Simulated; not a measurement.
# Si2Co3Hf, HSE06: a self-consistent calculation at fixed positions

Program: an electronic-structure code (development build), plane waves with its own PAW datasets. The cell is a known structure type with other elements put in, then strained and with its atoms displaced. It was generated, and needn't be a real material.

## Input

Lengths are in Å, energies in eV and positions fractional. Keys for the starting density, mixing and convergence are left out.

```yaml
crystal:
  lattice:
    - [2.585748, 4.49089, -0.010194]
    - [-2.821616, 4.627069, 0.205459]
    - [-0.135273, 0.070716, 3.231016]
  atoms:
    - { symbol: Si, position: [0.31471, 0.322409, 0.093245], spin: 0.0 }
    - { symbol: Si, position: [0.646395, 0.6534, 0.998003], spin: 0.0 }
    - { symbol: Co, position: [0.493923, 0.516384, 0.526078], spin: 3.0 }
    - { symbol: Co, position: [0.486541, 0.971244, 0.490516], spin: 3.0 }
    - { symbol: Co, position: [0.997382, 0.543019, 0.42864], spin: 3.0 }
    - { symbol: Hf, position: [0.937193, 0.009746, 0.05134], spin: 0.0 }
kpoints:
  mp_grid: { grid: [4, 4, 6], shift: [0, 0, 0] }
magnetization:
  spin_polarized: true
scf:
  occupations: { method: cold, width: 0.0614 }
hamiltonian:
  pseudopotentials: { kind: paw }
  xc: hse06
basis:
  ecutwfc: 420
```

## Result

- Free energy: -32366.4156 eV per cell, -5394.4026 eV per atom (its zero depends on the PAW datasets)
- Energy extrapolated to zero smearing: -32366.4157 eV per cell
- Valence electrons: 85
- k-points at the start of the run: 52
- Spin: collinear
- Total spin moment of the cell: about 3.0 μB

Electrons near each atom are the smooth valence density's integral over a sphere (radii in Å: Si 1.40, Co 1.39, Hf 1.40). The spheres may overlap, only waves up to 11 Å⁻¹ are summed, and the values aren't ionic charges. The spin moments are the program's own, from other spheres that don't overlap.

| Atom | Electrons | Spin moment, μB |
|---|---|---|
| Si 1 | 4.67 | -0.02 |
| Si 2 | 4.67 | -0.05 |
| Co 3 | 17.48 | 1.11 |
| Co 4 | 17.41 | 1.21 |
| Co 5 | 17.56 | 0.95 |
| Hf 6 | 23.77 | 0.08 |

Long-wave Fourier components of the smooth valence density, as its integral over the cell times exp(-iG·r), in electrons:

| h k l | d, Å | Re | Im |
|---|---|---|---|
| 0 1 0 | 4.739 | 4.52 | 6.77 |
| 1 1 0 | 4.552 | 4.07 | 5.43 |
| 1 0 0 | 4.542 | 2.62 | 6.35 |
| 0 0 1 | 3.221 | -18.5 | -10.9 |
| 0 1 1 | 2.785 | 25.8 | -9.75 |
| 1 2 0 | 2.701 | 4.69 | -4.31 |
| 1 -1 0 | 2.694 | 4.31 | 6.59 |
| 1 0 -1 | 2.688 | 24.5 | 18.2 |
| 1 1 1 | 2.681 | 27.0 | 9.18 |
| 2 1 0 | 2.591 | 0.72 | 17.9 |
| 1 1 -1 | 2.581 | 20.0 | 2.57 |
| 1 0 1 | 2.571 | 27.0 | -3.75 |
| 0 1 -1 | 2.558 | 23.3 | -4.48 |
| 0 2 0 | 2.369 | 44.2 | -5.85 |

This state isn't known to be the ground state.
